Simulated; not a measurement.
# KYbS2, r2SCAN: a self-consistent calculation at fixed positions

Program: an electronic-structure code (development build), plane waves with its own PAW datasets. The cell is strained, with displaced atoms. It was generated, and needn't be a real material.

## Input

Lengths are in Å, energies in eV and positions fractional. Keys for the starting density, mixing and convergence are left out.

```yaml
crystal:
  lattice:
    - [3.953509, -0.026733, 0.025534]
    - [-1.999906, 3.461526, -0.056572]
    - [0.062294, -2.391596, 7.242497]
  atoms:
    - { symbol: K, position: [0.953331, 0.988994, 0.003324] }
    - { symbol: Yb, position: [0.485055, 0.007206, 0.528535] }
    - { symbol: S, position: [0.212905, 0.412236, 0.665615] }
    - { symbol: S, position: [0.730164, 0.515307, 0.284914] }
kpoints:
  mp_grid: { grid: [5, 6, 3], shift: [0.5, 0.5, 0.0] }
magnetization:
  spin_polarized: false
scf:
  occupations: { method: gaussian, width: 0.2299 }
  lower_state_search: standard
hamiltonian:
  pseudopotentials: { kind: paw }
  xc: r2scan
basis:
  ecutwfc: 500
```

## Result

- Free energy: -17166.6257 eV per cell, -4291.6564 eV per atom (its zero depends on the PAW datasets)
- Energy extrapolated to zero smearing: -17166.5462 eV per cell
- Valence electrons: 45
- k-points at the start of the run: 45
- Spin: not polarised

Electrons near each atom are the smooth valence density's integral over a sphere (radii in Å: K 1.40, Yb 1.40, S 1.32). The spheres may overlap, only waves up to 11 Å⁻¹ are summed, and the values aren't ionic charges.

| Atom | Electrons |
|---|---|
| K 1 | 7.87 |
| Yb 2 | 22.15 |
| S 3 | 5.60 |
| S 4 | 5.30 |

Long-wave Fourier components of the smooth valence density, as its integral over the cell times exp(-iG·r), in electrons:

| h k l | d, Å | Re | Im |
|---|---|---|---|
| 0 0 1 | 7.211 | -17.7 | 3.08 |
| 0 0 2 | 3.606 | 17.7 | -8.20 |
| 0 1 -1 | 3.418 | -11.5 | -1.77 |
| 1 -1 0 | 3.393 | -10.1 | -1.23 |
| 1 0 0 | 3.367 | -11.7 | -0.01 |
| 1 -1 1 | 3.309 | 16.4 | -0.24 |
| 0 1 0 | 3.260 | 16.9 | -1.74 |
| 1 0 -1 | 3.254 | 15.8 | 6.18 |
| 0 1 -2 | 2.941 | 25.1 | 5.12 |
| 1 0 1 | 2.882 | 24.9 | 1.48 |
| 1 -1 -1 | 2.877 | 23.8 | 5.30 |
| 1 -1 2 | 2.729 | -8.56 | 4.71 |
| 1 0 -2 | 2.680 | -6.73 | -5.55 |
| 0 1 1 | 2.663 | -7.80 | 4.62 |

This state isn't known to be the ground state.
